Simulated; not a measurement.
# Cu2C4Ca4Br4, PBE: a self-consistent calculation at fixed positions

Program: an electronic-structure code (development build), plane waves with its own PAW datasets. The cell is a slab in vacuum. It was generated, and needn't be a real material.

## Input

Lengths are in Å, energies in eV and positions fractional. Keys for the starting density, mixing and convergence are left out.

```yaml
crystal:
  lattice:
    - [3.83257, 0.0, 0.0]
    - [0.113734, 3.897053, 0.0]
    - [0.0, 0.0, 32.34306934]
  atoms:
    - { symbol: Cu, position: [0.29834, 0.196746, 0.37346676] }
    - { symbol: Cu, position: [0.920308, 0.68021, 0.633914] }
    - { symbol: C, position: [0.791283, 0.253015, 0.36612448] }
    - { symbol: C, position: [0.410299, 0.663366, 0.64015442] }
    - { symbol: C, position: [0.255004, 0.710662, 0.36611836] }
    - { symbol: C, position: [0.922343, 0.21407, 0.62626565] }
    - { symbol: Ca, position: [0.84356, 0.668276, 0.41711906] }
    - { symbol: Ca, position: [0.441898, 0.152624, 0.68254744] }
    - { symbol: Ca, position: [0.752972, 0.721208, 0.31799738] }
    - { symbol: Ca, position: [0.400076, 0.162909, 0.58825911] }
    - { symbol: Br, position: [0.248924, 0.248758, 0.27608183] }
    - { symbol: Br, position: [0.902385, 0.675722, 0.54148136] }
    - { symbol: Br, position: [0.308638, 0.210796, 0.462042] }
    - { symbol: Br, position: [0.892461, 0.637596, 0.72391817] }
kpoints:
  mp_grid: { grid: [5, 5, 1], shift: [0.5, 0.5, 0.0] }
magnetization:
  spin_polarized: false
scf:
  occupations: { method: fermi_dirac }
hamiltonian:
  pseudopotentials: { kind: paw }
  xc: pbe
basis:
  ecutwfc: 420
efield:
  axis: 3
  dipole_correction: true
```

## Result

- Free energy: -32654.1368 eV per cell, -2332.4383 eV per atom (its zero depends on the PAW datasets)
- Energy extrapolated to zero smearing: -32653.9593 eV per cell
- Valence electrons: 122
- k-points at the start of the run: 13
- Spin: not polarised

Electrons near each atom are the smooth valence density's integral over a sphere (radii in Å: Cu 1.40, C 1.06, Ca 1.40, Br 1.40). The spheres may overlap, only waves up to 11 Å⁻¹ are summed, and the values aren't ionic charges.

| Atom | Electrons |
|---|---|
| Cu 1 | 19.37 |
| Cu 2 | 19.48 |
| C 3 | 3.62 |
| C 4 | 3.66 |
| C 5 | 3.61 |
| C 6 | 3.68 |
| Ca 7 | 8.69 |
| Ca 8 | 8.67 |
| Ca 9 | 8.62 |
| Ca 10 | 8.74 |
| Br 11 | 6.12 |
| Br 12 | 6.09 |
| Br 13 | 6.10 |
| Br 14 | 6.12 |

Long-wave Fourier components of the smooth valence density, as its integral over the cell times exp(-iG·r), in electrons:

| h k l | d, Å | Re | Im |
|---|---|---|---|
| 0 0 1 | 32.343 | -77.5 | 1.02 |
| 0 0 2 | 16.172 | -8.64 | -0.41 |
| 0 0 3 | 10.781 | 56.3 | -1.73 |
| 0 0 4 | 8.086 | -45.9 | 3.53 |
| 0 0 5 | 6.469 | 16.2 | -3.11 |
| 0 0 6 | 5.391 | 3.33 | 0.32 |
| 0 0 7 | 4.620 | -14.7 | 2.94 |
| 0 0 8 | 4.043 | 20.9 | -4.18 |
| 0 1 0 | 3.897 | -3.91 | -1.16 |
| 0 1 1 | 3.869 | -11.6 | -2.94 |
| 0 1 -1 | 3.869 | 15.5 | 5.37 |
| 1 0 0 | 3.831 | 7.21 | -4.88 |
| 1 0 1 | 3.804 | -16.4 | 11.0 |
| 1 0 -1 | 3.804 | 6.26 | -2.96 |

This state isn't known to be the ground state.
